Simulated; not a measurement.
# YSe, a composed functional: a self-consistent calculation at fixed positions

Program: an electronic-structure code (development build), plane waves with its own PAW datasets. The cell is a known structure type with other elements put in, at an estimated volume, with no exact symmetry. It was generated, and needn't be a real material.

## Input

Lengths are in Å, energies in eV and positions fractional. Keys for the starting density, mixing and convergence are left out.

```yaml
crystal:
  lattice:
    - [-0.0391046, 3.20102547, 3.03129343]
    - [3.15251698, -0.11764813, 3.10983697]
    - [3.05386239, 3.18091442, -0.01899355]
  atoms:
    - { symbol: "Y", position: [0.999803, 0.008962, 0.988503] }
    - { symbol: Se, position: [0.211874, 0.244875, 0.278646] }
kpoints:
  mp_grid: { grid: [5, 5, 5], shift: [0.0, 0.5, 0.0] }
magnetization:
  spin_polarized: false
scf:
  occupations: { method: fermi_dirac }
  lower_state_search: "off"
hamiltonian:
  pseudopotentials: { kind: paw }
  xc: { exchange: { pbe: 0.56, slater: 0.44 }, correlation: pbesol }
basis:
  ecutwfc: 420
```

## Result

- Free energy: -9214.7899 eV per cell, -4607.3950 eV per atom (its zero depends on the PAW datasets)
- Energy extrapolated to zero smearing: -9214.7682 eV per cell
- Valence electrons: 27
- k-points at the start of the run: 63
- Spin: not polarised

Electrons near each atom are the smooth valence density's integral over a sphere (radii in Å: Y 1.40, Se 1.40). The spheres may overlap, only waves up to 11 Å⁻¹ are summed, and the values aren't ionic charges.

| Atom | Electrons |
|---|---|
| Y 1 | 8.95 |
| Se 2 | 15.25 |

Long-wave Fourier components of the smooth valence density, as its integral over the cell times exp(-iG·r), in electrons:

| h k l | d, Å | Re | Im |
|---|---|---|---|
| 0 1 0 | 3.748 | 6.92 | -12.7 |
| 1 0 0 | 3.624 | 9.22 | -11.8 |
| 0 0 1 | 3.596 | 4.06 | -11.4 |
| 1 1 1 | 3.570 | 5.11 | 12.1 |
| 1 0 1 | 3.246 | -5.83 | -0.26 |
| 0 1 1 | 3.120 | -5.65 | 1.74 |
| 1 1 0 | 3.079 | -5.34 | -3.31 |
| 1 -1 0 | 2.299 | 12.5 | 2.04 |
| 0 1 -1 | 2.268 | 12.2 | 1.40 |
| 1 2 1 | 2.212 | 12.0 | 0.94 |
| 1 1 2 | 2.203 | 11.9 | -0.45 |
| 2 1 1 | 2.201 | 11.5 | 2.85 |
| 1 0 -1 | 2.172 | 11.1 | 3.20 |
| 1 -1 1 | 1.985 | 2.98 | -7.30 |

This state isn't known to be the ground state.
